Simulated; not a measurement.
# Bi4Pt6S4, PBE: a self-consistent calculation at fixed positions

Program: an electronic-structure code (development build), plane waves with its own PAW datasets. The cell is strained, with displaced atoms. It was generated, and needn't be a real material.

## Input

Lengths are in Å, energies in eV and positions fractional. Keys for the starting density, mixing and convergence are left out.

```yaml
crystal:
  lattice:
    - [-4.105892, 4.093032, 3.967571]
    - [4.012076, -4.24323, 4.023952]
    - [4.167906, 4.305244, -4.117769]
  atoms:
    - { symbol: Bi, position: [0.505069, 0.996072, 0.492275] }
    - { symbol: Bi, position: [0.021678, 0.023641, 0.023149] }
    - { symbol: Bi, position: [0.002266, 0.484101, 0.502443] }
    - { symbol: Bi, position: [0.484605, 0.49443, 0.992299] }
    - { symbol: Pt, position: [0.25396, 0.536687, 0.287679] }
    - { symbol: Pt, position: [0.751142, 0.955364, 0.219634] }
    - { symbol: Pt, position: [0.282526, 0.251872, 0.536811] }
    - { symbol: Pt, position: [0.219907, 0.746668, 0.962342] }
    - { symbol: Pt, position: [0.53764, 0.284312, 0.246391] }
    - { symbol: Pt, position: [0.961685, 0.213201, 0.74809] }
    - { symbol: S, position: [0.95336, 0.50186, 0.002681] }
    - { symbol: S, position: [0.984678, 0.921772, 0.477485] }
    - { symbol: S, position: [0.543205, 0.545723, 0.551964] }
    - { symbol: S, position: [0.500538, 0.997452, 0.940829] }
kpoints:
  mp_grid: { grid: [3, 3, 3], shift: [0.5, 0.5, 0.5] }
magnetization:
  spin_polarized: false
scf:
  occupations: { method: fermi_dirac }
  lower_state_search: "off"
hamiltonian:
  pseudopotentials: { kind: paw }
  xc: pbe
basis:
  ecutwfc: 420
```

## Result

- Free energy: -128335.1446 eV per cell, -9166.7960 eV per atom (its zero depends on the PAW datasets)
- Energy extrapolated to zero smearing: -128335.0869 eV per cell
- Valence electrons: 192
- k-points at the start of the run: 14
- Spin: not polarised

Electrons near each atom are the smooth valence density's integral over a sphere (radii in Å: Bi 1.40, Pt 1.40, S 1.32). The spheres may overlap, only waves up to 11 Å⁻¹ are summed, and the values aren't ionic charges.

| Atom | Electrons |
|---|---|
| Bi 1 | 12.91 |
| Bi 2 | 12.87 |
| Bi 3 | 12.89 |
| Bi 4 | 12.91 |
| Pt 5 | 17.33 |
| Pt 6 | 17.31 |
| Pt 7 | 17.39 |
| Pt 8 | 17.37 |
| Pt 9 | 17.27 |
| Pt 10 | 17.27 |
| S 11 | 5.74 |
| S 12 | 5.67 |
| S 13 | 5.80 |
| S 14 | 5.67 |

Long-wave Fourier components of the smooth valence density, as its integral over the cell times exp(-iG·r), in electrons:

| h k l | d, Å | Re | Im |
|---|---|---|---|
| 0 0 1 | 5.900 | -0.72 | -22.3 |
| 0 1 -1 | 5.894 | -1.51 | 22.0 |
| 1 -1 0 | 5.816 | 0.63 | 24.4 |
| 1 0 -1 | 5.780 | -1.58 | -21.6 |
| 1 0 0 | 5.683 | -0.62 | -22.5 |
| 0 1 0 | 5.649 | -0.91 | -21.7 |
| 1 -1 1 | 4.197 | 1.36 | -3.77 |
| 1 -1 -1 | 4.089 | 2.59 | 0.78 |
| 1 1 -1 | 3.993 | 2.35 | -1.47 |
| 0 1 -2 | 3.456 | 10.4 | 25.2 |
| 1 0 -2 | 3.403 | -9.55 | -25.5 |
| 1 -2 1 | 3.395 | -8.76 | -27.1 |
| 1 1 -2 | 3.373 | -8.80 | -26.8 |
| 1 0 1 | 3.344 | 9.12 | 22.4 |

This state isn't known to be the ground state.
